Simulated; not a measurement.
# Ga3Ag, PBE: a self-consistent calculation at fixed positions

Program: an electronic-structure code (development build), plane waves with its own PAW datasets. The cell is disordered. It was generated, and needn't be a real material.

## Input

Lengths are in Å, energies in eV and positions fractional. Keys for the starting density, mixing and convergence are left out.

```yaml
crystal:
  lattice:
    - [4.591387, -0.104472, -0.433433]
    - [-0.059098, 4.022609, -0.422457]
    - [-0.34031, -0.008365, 3.905372]
  atoms:
    - { symbol: Ga, position: [0.351567, 0.624401, 0.144531] }
    - { symbol: Ga, position: [0.004445, 0.099728, 0.00588] }
    - { symbol: Ag, position: [0.898053, 0.556012, 0.523509] }
    - { symbol: Ga, position: [0.457619, 0.028015, 0.710452] }
kpoints:
  mp_grid: { grid: [4, 5, 5], shift: [0.5, 0.5, 0.5] }
magnetization:
  spin_polarized: false
scf:
  occupations: { method: fermi_dirac }
  lower_state_search: "off"
hamiltonian:
  pseudopotentials: { kind: paw }
  xc: pbe
basis:
  ecutwfc: 420
```

## Result

- Free energy: -18939.0101 eV per cell, -4734.7525 eV per atom (its zero depends on the PAW datasets)
- Energy extrapolated to zero smearing: -18938.9872 eV per cell
- Valence electrons: 58
- k-points at the start of the run: 50
- Spin: not polarised

Electrons near each atom are the smooth valence density's integral over a sphere (radii in Å: Ga 1.40, Ag 1.40). The spheres may overlap, only waves up to 11 Å⁻¹ are summed, and the values aren't ionic charges.

| Atom | Electrons |
|---|---|
| Ga 1 | 12.15 |
| Ga 2 | 12.17 |
| Ag 3 | 18.10 |
| Ga 4 | 12.05 |

Long-wave Fourier components of the smooth valence density, as its integral over the cell times exp(-iG·r), in electrons:

| h k l | d, Å | Re | Im |
|---|---|---|---|
| 1 0 0 | 4.533 | 6.47 | -2.50 |
| 0 1 0 | 4.018 | -2.76 | 4.55 |
| 0 0 1 | 3.832 | -0.49 | 3.59 |
| 1 0 -1 | 3.234 | 2.41 | -9.01 |
| 1 -1 0 | 3.080 | -9.06 | -0.41 |
| 0 1 -1 | 2.942 | 7.05 | -16.8 |
| 1 1 0 | 2.939 | -4.87 | -8.48 |
| 1 0 1 | 2.692 | -6.03 | -13.6 |
| 0 1 1 | 2.630 | 16.9 | 6.08 |
| 1 1 -1 | 2.598 | 22.3 | 15.4 |
| 1 -1 -1 | 2.448 | 2.38 | 26.2 |
| 1 -1 1 | 2.356 | 23.7 | 11.4 |
| 2 0 0 | 2.266 | 14.6 | 20.0 |
| 1 1 1 | 2.134 | 22.2 | -15.2 |

This state isn't known to be the ground state.
